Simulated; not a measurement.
# Ag8S11SeGe4, r2SCAN: a self-consistent calculation at fixed positions

Program: an electronic-structure code (development build), plane waves with its own PAW datasets. The cell is a crystal's, with a point defect. It was generated, and needn't be a real material. It carries a charge of -2 e.

## Input

Lengths are in Å, energies in eV and positions fractional. Keys for the starting density, mixing and convergence are left out.

```yaml
crystal:
  lattice:
    - [5.712809, 3.501301, 0.020598]
    - [5.759891, -3.61664, -6.210531]
    - [-5.775617, 3.568997, -6.198565]
  atoms:
    - { symbol: Ag, position: [0.004278, 0.673316, 0.360803] }
    - { symbol: Ag, position: [0.9963, 0.149885, 0.868492] }
    - { symbol: Ag, position: [0.991207, 0.119211, 0.39484] }
    - { symbol: Ag, position: [0.978561, 0.625019, 0.897901] }
    - { symbol: Ag, position: [0.700856, 0.024394, 0.99773] }
    - { symbol: Ag, position: [0.710353, 0.489665, 0.52728] }
    - { symbol: Ag, position: [0.311448, 0.26629, 0.264686] }
    - { symbol: Ag, position: [0.259141, 0.766403, 0.747003] }
    - { symbol: S, position: [0.311416, 0.684741, 0.999682] }
    - { symbol: S, position: [0.318796, 0.185497, 0.497645] }
    - { symbol: S, position: [0.669678, 0.758297, 0.435615] }
    - { symbol: S, position: [0.681052, 0.232148, 0.929588] }
    - { symbol: S, position: [0.945597, 0.454727, 0.13003] }
    - { symbol: S, position: [0.928642, 0.992535, 0.6329] }
    - { symbol: S, position: [0.064171, 0.865388, 0.224465] }
    - { symbol: S, position: [0.053647, 0.410175, 0.72817] }
    - { symbol: S, position: [0.670357, 0.326812, 0.251607] }
    - { symbol: Se, position: [0.657803, 0.820771, 0.761256] }
    - { symbol: S, position: [0.345496, 0.016828, 0.073603] }
    - { symbol: S, position: [0.345946, 0.490556, 0.559619] }
    - { symbol: Ge, position: [0.394993, 0.813349, 0.211186] }
    - { symbol: Ge, position: [0.426741, 0.281293, 0.7306] }
    - { symbol: Ge, position: [0.598768, 0.471856, 0.081305] }
    - { symbol: Ge, position: [0.6055, 0.964193, 0.58307] }
kpoints:
  mp_grid: { grid: [3, 2, 2], shift: [0.0, 0.0, 0.5] }
magnetization:
  spin_polarized: false
scf:
  occupations: { method: fermi_dirac, width: 0.0105 }
  lower_state_search: "off"
hamiltonian:
  pseudopotentials: { kind: paw }
  xc: r2scan
total_charge: -2
basis:
  ecutwfc: 500
```

## Result

- Free energy: -93463.1277 eV per cell, -3894.2970 eV per atom (its zero depends on the PAW datasets)
- Energy extrapolated to zero smearing: -93463.1263 eV per cell
- Valence electrons: 292
- k-points at the start of the run: 6
- Spin: not polarised

Electrons near each atom are the smooth valence density's integral over a sphere (radii in Å: Ag 1.40, S 1.32, Se 1.40, Ge 1.40). The spheres may overlap, only waves up to 11 Å⁻¹ are summed, and the values aren't ionic charges.

| Atom | Electrons |
|---|---|
| Ag 1 | 18.10 |
| Ag 2 | 18.24 |
| Ag 3 | 18.15 |
| Ag 4 | 18.29 |
| Ag 5 | 18.43 |
| Ag 6 | 18.11 |
| Ag 7 | 18.14 |
| Ag 8 | 18.06 |
| S 9 | 5.73 |
| S 10 | 5.68 |
| S 11 | 5.58 |
| S 12 | 6.25 |
| S 13 | 5.47 |
| S 14 | 5.53 |
| S 15 | 5.51 |
| S 16 | 5.45 |
| S 17 | 5.72 |
| Se 18 | 15.58 |
| S 19 | 5.44 |
| S 20 | 5.36 |
| Ge 21 | 13.56 |
| Ge 22 | 13.51 |
| Ge 23 | 13.68 |
| Ge 24 | 13.79 |

Long-wave Fourier components of the smooth valence density, as the integral over the cell of the density times exp(-iG·r), in electrons:

| h k l | d, Å | Re | Im |
|---|---|---|---|
| 0 1 0 | 8.705 | 8.87 | 5.62 |
| 0 0 1 | 8.661 | 1.71 | 12.4 |
| 0 1 1 | 6.204 | -7.15 | 8.80 |
| 0 1 -1 | 6.077 | 20.6 | -8.45 |
| 1 0 0 | 5.992 | 4.47 | 13.0 |
| 1 0 -1 | 5.904 | 13.6 | 5.32 |
| 1 1 0 | 5.875 | -3.43 | 6.64 |
| 1 1 -1 | 5.740 | 21.7 | 13.7 |
| 0 2 0 | 4.353 | -17.3 | -15.8 |
| 1 -1 0 | 4.339 | -1.31 | -2.24 |
| 0 0 2 | 4.330 | -12.5 | 21.6 |
| 1 -1 -1 | 4.327 | -1.22 | 21.3 |
| 1 0 1 | 4.316 | -14.0 | -0.70 |
| 1 1 1 | 4.293 | 0.62 | 5.95 |

This state isn't known to be the ground state.
